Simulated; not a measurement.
# Te2Ho2, r2SCAN: a self-consistent calculation at fixed positions

Program: an electronic-structure code (development build), plane waves with its own PAW datasets. The cell is disordered. It was generated, and needn't be a real material.

## Input

Lengths are in Å, energies in eV and positions fractional. Keys for the starting density, mixing and convergence are left out.

```yaml
crystal:
  lattice:
    - [4.79639, 0.599882, -0.022217]
    - [-0.561718, 4.582424, 0.14183]
    - [-0.269939, 0.784005, 4.884185]
  atoms:
    - { symbol: Te, position: [0.925975, 0.669845, 0.51587] }
    - { symbol: Te, position: [0.430203, 0.408847, 0.604244] }
    - { symbol: Ho, position: [0.093027, 0.286833, 0.113591] }
    - { symbol: Ho, position: [0.594564, 0.830997, 0.976038] }
kpoints:
  mp_grid: { grid: [4, 4, 4], shift: [0.0, 0.5, 0.5] }
magnetization:
  spin_polarized: false
scf:
  occupations: { method: fermi_dirac, width: 0.0656 }
  lower_state_search: standard
hamiltonian:
  pseudopotentials: { kind: paw }
  xc: r2scan
basis:
  ecutwfc: 500
```

## Result

- Free energy: -36646.3841 eV per cell, -9161.5960 eV per atom (its zero depends on the PAW datasets)
- Energy extrapolated to zero smearing: -36646.1757 eV per cell
- Valence electrons: 74
- k-points at the start of the run: 32
- Spin: not polarised

Electrons near each atom are the smooth valence density's integral over a sphere (radii in Å: Te 1.40, Ho 1.40). The spheres may overlap, only waves up to 11 Å⁻¹ are summed, and the values aren't ionic charges.

| Atom | Electrons |
|---|---|
| Te 1 | 14.37 |
| Te 2 | 14.39 |
| Ho 3 | 19.04 |
| Ho 4 | 19.05 |

Long-wave Fourier components of the smooth valence density, as its integral over the cell times exp(-iG·r), in electrons:

| h k l | d, Å | Re | Im |
|---|---|---|---|
| 0 0 1 | 4.856 | 7.38 | 0.32 |
| 1 0 0 | 4.830 | -0.05 | 0.45 |
| 0 1 0 | 4.531 | -12.0 | 2.44 |
| 0 1 1 | 3.689 | 8.16 | -5.55 |
| 1 0 -1 | 3.495 | -0.29 | 15.8 |
| 1 0 1 | 3.358 | -8.78 | -13.7 |
| 1 1 0 | 3.321 | -26.5 | -1.90 |
| 1 -1 0 | 3.288 | 15.9 | 16.3 |
| 0 1 -1 | 3.032 | 23.2 | -0.21 |
| 1 -1 -1 | 2.964 | -10.2 | 30.3 |
| 1 1 1 | 2.901 | -25.6 | -17.3 |
| 1 1 -1 | 2.606 | -4.94 | -28.1 |
| 1 -1 1 | 2.532 | 5.21 | 31.2 |
| 0 0 2 | 2.428 | 22.0 | -16.7 |

This state isn't known to be the ground state.
